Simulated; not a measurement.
# Ca3GeO, r2SCAN: a self-consistent calculation at fixed positions

Program: an electronic-structure code (development build), plane waves with its own PAW datasets. The cell is a known structure type with other elements put in, then strained and with its atoms displaced. It was generated, and needn't be a real material.

## Input

Lengths are in Å, energies in eV and positions fractional. Keys for the starting density, mixing and convergence are left out.

```yaml
crystal:
  lattice:
    - [4.773534, 0.00372, -0.003222]
    - [0.00372, 4.777563, -0.003783]
    - [-0.003222, -0.003783, 4.768818]
  atoms:
    - { symbol: Ca, position: [0.482047, 0.01735, 0.986724] }
    - { symbol: Ca, position: [0.95249, 0.453689, 0.009901] }
    - { symbol: Ca, position: [0.024423, 0.972498, 0.48197] }
    - { symbol: Ge, position: [0.448339, 0.492256, 0.496346] }
    - { symbol: O, position: [0.054735, 0.017666, 0.03092] }
kpoints:
  mp_grid: { grid: [4, 4, 4], shift: [0.5, 0.0, 0.0] }
magnetization:
  spin_polarized: false
scf:
  occupations: { method: fermi_dirac, width: 0.1239 }
  lower_state_search: "off"
hamiltonian:
  pseudopotentials: { kind: paw }
  xc: r2scan
basis:
  ecutwfc: 500
```

## Result

- Free energy: -10341.7012 eV per cell, -2068.3402 eV per atom (its zero depends on the PAW datasets)
- Energy extrapolated to zero smearing: -10341.6985 eV per cell
- Valence electrons: 50
- k-points at the start of the run: 32
- Spin: not polarised

Electrons near each atom are the smooth valence density's integral over a sphere (radii in Å: Ca 1.40, Ge 1.40, O 0.95). The spheres may overlap, only waves up to 11 Å⁻¹ are summed, and the values aren't ionic charges.

| Atom | Electrons |
|---|---|
| Ca 1 | 8.64 |
| Ca 2 | 8.55 |
| Ca 3 | 8.57 |
| Ge 4 | 12.90 |
| O 5 | 5.76 |

Long-wave Fourier components of the smooth valence density, as the integral over the cell of the density times exp(-iG·r), in electrons:

| h k l | d, Å | Re | Im |
|---|---|---|---|
| 0 1 0 | 4.778 | 1.05 | -2.92 |
| 1 0 0 | 4.774 | 0.83 | -5.54 |
| 0 0 1 | 4.769 | 0.80 | -2.05 |
| 1 1 0 | 3.379 | 8.98 | -1.74 |
| 0 1 -1 | 3.378 | 9.43 | -2.98 |
| 1 0 -1 | 3.376 | 8.45 | 5.93 |
| 1 -1 0 | 3.374 | 8.43 | -1.66 |
| 0 1 1 | 3.373 | 9.32 | -4.05 |
| 1 0 1 | 3.372 | 7.77 | 1.44 |
| 1 1 -1 | 2.760 | -18.9 | -6.54 |
| 1 -1 1 | 2.755 | -20.0 | -4.68 |
| 1 1 1 | 2.755 | -19.8 | -9.98 |
| 1 -1 -1 | 2.754 | -19.6 | -1.31 |
| 0 2 0 | 2.389 | 24.4 | 2.97 |

This state isn't known to be the ground state.
